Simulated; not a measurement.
# Zr4Se4Ge4, r2SCAN: a self-consistent calculation at fixed positions

Program: an electronic-structure code (development build), plane waves with its own PAW datasets. The cell is strained, with displaced atoms. It was generated, and needn't be a real material.

## Input

Lengths are in Å, energies in eV and positions fractional. Keys for the starting density, mixing and convergence are left out.

```yaml
crystal:
  lattice:
    - [7.373547, 0.084789, 0.213556]
    - [0.042394, 3.740395, 0.096204]
    - [0.238305, 0.214706, 8.390996]
  atoms:
    - { symbol: Zr, position: [0.022014, 0.543802, 0.263387] }
    - { symbol: Zr, position: [0.521582, 0.545742, 0.246732] }
    - { symbol: Zr, position: [0.28771, 0.00101, 0.738154] }
    - { symbol: Zr, position: [0.786541, 0.994898, 0.755093] }
    - { symbol: Se, position: [0.050375, 0.552936, 0.619727] }
    - { symbol: Se, position: [0.471167, 0.508829, 0.601255] }
    - { symbol: Se, position: [0.257869, 0.054288, 0.378815] }
    - { symbol: Se, position: [0.753203, 0.003544, 0.380598] }
    - { symbol: Ge, position: [0.013771, 0.958289, 0.994678] }
    - { symbol: Ge, position: [0.529623, 0.945424, 0.032621] }
    - { symbol: Ge, position: [0.283198, 0.524456, 0.996864] }
    - { symbol: Ge, position: [0.761054, 0.534104, 0.986309] }
kpoints:
  mp_grid: { grid: [3, 5, 2], shift: [0.0, 0.0, 0.0] }
magnetization:
  spin_polarized: false
scf:
  occupations: { method: fermi_dirac }
  lower_state_search: "off"
hamiltonian:
  pseudopotentials: { kind: paw }
  xc: r2scan
basis:
  ecutwfc: 500
```

## Result

- Free energy: -55914.3678 eV per cell, -4659.5306 eV per atom (its zero depends on the PAW datasets)
- Energy extrapolated to zero smearing: -55914.3298 eV per cell
- Valence electrons: 168
- k-points at the start of the run: 16
- Spin: not polarised

Electrons near each atom are the smooth valence density's integral over a sphere (radii in Å: Zr 1.40, Se 1.40, Ge 1.40). The spheres may overlap, only waves up to 11 Å⁻¹ are summed, and the values aren't ionic charges.

| Atom | Electrons |
|---|---|
| Zr 1 | 9.94 |
| Zr 2 | 10.19 |
| Zr 3 | 10.13 |
| Zr 4 | 9.96 |
| Se 5 | 15.23 |
| Se 6 | 15.30 |
| Se 7 | 15.23 |
| Se 8 | 15.17 |
| Ge 9 | 13.25 |
| Ge 10 | 13.55 |
| Ge 11 | 13.20 |
| Ge 12 | 13.43 |

Long-wave Fourier components of the smooth valence density, as its integral over the cell times exp(-iG·r), in electrons:

| h k l | d, Å | Re | Im |
|---|---|---|---|
| 0 0 1 | 8.373 | 6.25 | -2.28 |
| 1 0 0 | 7.363 | -2.64 | -5.78 |
| 1 0 1 | 5.691 | 3.73 | 11.8 |
| 1 0 -1 | 5.381 | -4.37 | 3.47 |
| 0 0 2 | 4.186 | 18.6 | -0.50 |
| 0 1 0 | 3.736 | -0.07 | 15.1 |
| 1 0 2 | 3.731 | -11.0 | 6.80 |
| 2 0 0 | 3.682 | -1.93 | 1.48 |
| 1 0 -2 | 3.554 | 4.63 | -5.94 |
| 0 1 1 | 3.478 | -1.64 | 3.15 |
| 2 0 1 | 3.443 | -6.28 | 2.09 |
| 1 1 0 | 3.360 | -1.21 | 9.30 |
| 0 1 -1 | 3.350 | 2.27 | 16.4 |
| 1 -1 0 | 3.304 | 6.13 | 4.81 |

This state isn't known to be the ground state.
